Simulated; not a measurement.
# S8Na4As4, a composed functional: a self-consistent calculation at fixed positions

Program: an electronic-structure code (development build), plane waves with its own PAW datasets. The cell is strained, with displaced atoms. It was generated, and needn't be a real material.

## Input

Lengths are in Å, energies in eV and positions fractional. Keys for the starting density, mixing and convergence are left out.

```yaml
crystal:
  lattice:
    - [4.363632, -0.169278, 4.348253]
    - [-0.029024, 11.226839, -0.432676]
    - [-3.714777, -0.14904, 4.142647]
  atoms:
    - { symbol: S, position: [0.591153, 0.131692, 0.240833] }
    - { symbol: S, position: [0.404491, 0.621016, 0.269014] }
    - { symbol: S, position: [0.408955, 0.876018, 0.772364] }
    - { symbol: S, position: [0.601456, 0.382762, 0.728611] }
    - { symbol: Na, position: [0.514061, 0.120917, 0.732121] }
    - { symbol: Na, position: [0.493086, 0.622509, 0.776545] }
    - { symbol: Na, position: [0.48841, 0.870857, 0.277678] }
    - { symbol: Na, position: [0.504756, 0.37781, 0.225651] }
    - { symbol: S, position: [0.027475, 0.157394, 0.618383] }
    - { symbol: S, position: [0.985862, 0.662104, 0.867537] }
    - { symbol: S, position: [0.976078, 0.84089, 0.349483] }
    - { symbol: S, position: [0.019064, 0.340814, 0.14082] }
    - { symbol: As, position: [0.960114, 0.144991, 0.219946] }
    - { symbol: As, position: [0.046432, 0.637655, 0.281867] }
    - { symbol: As, position: [0.03943, 0.859106, 0.784427] }
    - { symbol: As, position: [0.972071, 0.362797, 0.727235] }
kpoints:
  mp_grid: { grid: [3, 2, 3], shift: [0.5, 0.0, 0.5] }
magnetization:
  spin_polarized: false
scf:
  occupations: { method: fermi_dirac }
  lower_state_search: "off"
hamiltonian:
  pseudopotentials: { kind: paw }
  xc:
    exchange: { pbe: { weight: 1.0, kappa: 1.069, mu: 0.1743 } }
    correlation: { pbe: { weight: 1.0, beta: 0.031 } }
basis:
  ecutwfc: 420
```

## Result

- Free energy: -32537.1140 eV per cell, -2033.5696 eV per atom (its zero depends on the PAW datasets)
- Energy extrapolated to zero smearing: -32537.1133 eV per cell
- Valence electrons: 144
- k-points at the start of the run: 10
- Spin: not polarised

Electrons near each atom are the smooth valence density's integral over a sphere (radii in Å: S 1.32, Na 1.40, As 1.40). The spheres may overlap, only waves up to 11 Å⁻¹ are summed, and the values aren't ionic charges.

| Atom | Electrons |
|---|---|
| S 1 | 5.33 |
| S 2 | 5.36 |
| S 3 | 5.33 |
| S 4 | 5.30 |
| Na 5 | 8.26 |
| Na 6 | 8.25 |
| Na 7 | 8.25 |
| Na 8 | 8.26 |
| S 9 | 5.32 |
| S 10 | 5.34 |
| S 11 | 5.26 |
| S 12 | 5.35 |
| As 13 | 14.12 |
| As 14 | 14.00 |
| As 15 | 13.97 |
| As 16 | 13.91 |

Long-wave Fourier components of the smooth valence density, as the integral over the cell of the density times exp(-iG·r), in electrons:

| h k l | d, Å | Re | Im |
|---|---|---|---|
| 0 1 0 | 11.203 | -1.25 | 0.12 |
| 1 0 0 | 6.145 | 21.9 | -1.53 |
| 0 2 0 | 5.601 | -16.9 | 0.19 |
| 0 0 1 | 5.551 | 0.73 | -0.76 |
| 1 -1 0 | 5.514 | -16.6 | 1.46 |
| 1 1 0 | 5.270 | 15.8 | 0.24 |
| 0 1 -1 | 5.078 | -1.43 | 0.07 |
| 0 1 1 | 4.876 | -2.91 | 0.72 |
| 1 -2 0 | 4.255 | -16.2 | -0.45 |
| 1 0 1 | 4.227 | 0.32 | -0.05 |
| 1 -1 1 | 4.057 | 15.0 | -0.51 |
| 0 2 -1 | 4.047 | 20.2 | -1.02 |
| 1 2 0 | 4.033 | -15.2 | 0.63 |
| 1 0 -1 | 4.020 | 0.88 | 0.36 |

This state isn't known to be the ground state.
